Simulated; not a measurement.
# C6As4, PBE: a self-consistent calculation at fixed positions

Program: an electronic-structure code (development build), plane waves with its own PAW datasets. The cell is a known structure type with other elements put in, then strained and with its atoms displaced. It was generated, and needn't be a real material.

## Input

Lengths are in Å, energies in eV and positions fractional. Keys for the starting density, mixing and convergence are left out.

```yaml
crystal:
  lattice:
    - [5.23694, -0.020689, -0.043798]
    - [-0.020689, 5.282526, 0.01968]
    - [-0.043798, 0.01968, 5.04537]
  atoms:
    - { symbol: C, position: [0.00141, 0.46639, 0.509667] }
    - { symbol: C, position: [0.953917, 0.451001, 0.072448] }
    - { symbol: C, position: [0.546686, 0.058424, 0.45341] }
    - { symbol: C, position: [0.014463, 0.977196, 0.548158] }
    - { symbol: C, position: [0.475411, 0.9692, 0.919382] }
    - { symbol: C, position: [0.485676, 0.49363, 0.005474] }
    - { symbol: As, position: [0.221556, 0.263044, 0.263922] }
    - { symbol: As, position: [0.265657, 0.762605, 0.760767] }
    - { symbol: As, position: [0.695156, 0.721621, 0.269202] }
    - { symbol: As, position: [0.744405, 0.236777, 0.70634] }
kpoints:
  mp_grid: { grid: [4, 4, 4], shift: [0.5, 0.0, 0.5] }
magnetization:
  spin_polarized: false
scf:
  occupations: { method: fermi_dirac }
  lower_state_search: "off"
hamiltonian:
  pseudopotentials: { kind: paw }
  xc: pbe
basis:
  ecutwfc: 420
```

## Result

- Free energy: -20906.3160 eV per cell, -2090.6316 eV per atom (its zero depends on the PAW datasets)
- Energy extrapolated to zero smearing: -20906.2411 eV per cell
- Valence electrons: 84
- k-points at the start of the run: 32
- Spin: not polarised

Electrons near each atom are the smooth valence density's integral over a sphere (radii in Å: C 1.06, As 1.40). The spheres may overlap, only waves up to 11 Å⁻¹ are summed, and the values aren't ionic charges.

| Atom | Electrons |
|---|---|
| C 1 | 3.53 |
| C 2 | 3.46 |
| C 3 | 3.59 |
| C 4 | 3.47 |
| C 5 | 3.70 |
| C 6 | 3.43 |
| As 7 | 14.34 |
| As 8 | 14.60 |
| As 9 | 14.03 |
| As 10 | 14.45 |

Long-wave Fourier components of the smooth valence density, as its integral over the cell times exp(-iG·r), in electrons:

| h k l | d, Å | Re | Im |
|---|---|---|---|
| 0 1 0 | 5.282 | -1.27 | -2.07 |
| 1 0 0 | 5.236 | -3.69 | 0.28 |
| 0 0 1 | 5.045 | -5.58 | -0.09 |
| 1 -1 0 | 3.733 | -6.12 | 5.54 |
| 1 1 0 | 3.704 | -3.03 | -8.14 |
| 1 0 -1 | 3.664 | -5.97 | -4.12 |
| 0 1 1 | 3.662 | -6.53 | 11.2 |
| 0 1 -1 | 3.635 | -3.35 | -2.90 |
| 1 0 1 | 3.603 | -4.55 | -4.77 |
| 1 -1 -1 | 3.026 | -3.10 | 38.0 |
| 1 1 -1 | 2.995 | 5.33 | -40.7 |
| 1 1 1 | 2.976 | -4.69 | 36.0 |
| 1 -1 1 | 2.976 | 4.01 | -37.8 |
| 0 2 0 | 2.641 | -25.1 | 0.27 |

This state isn't known to be the ground state.
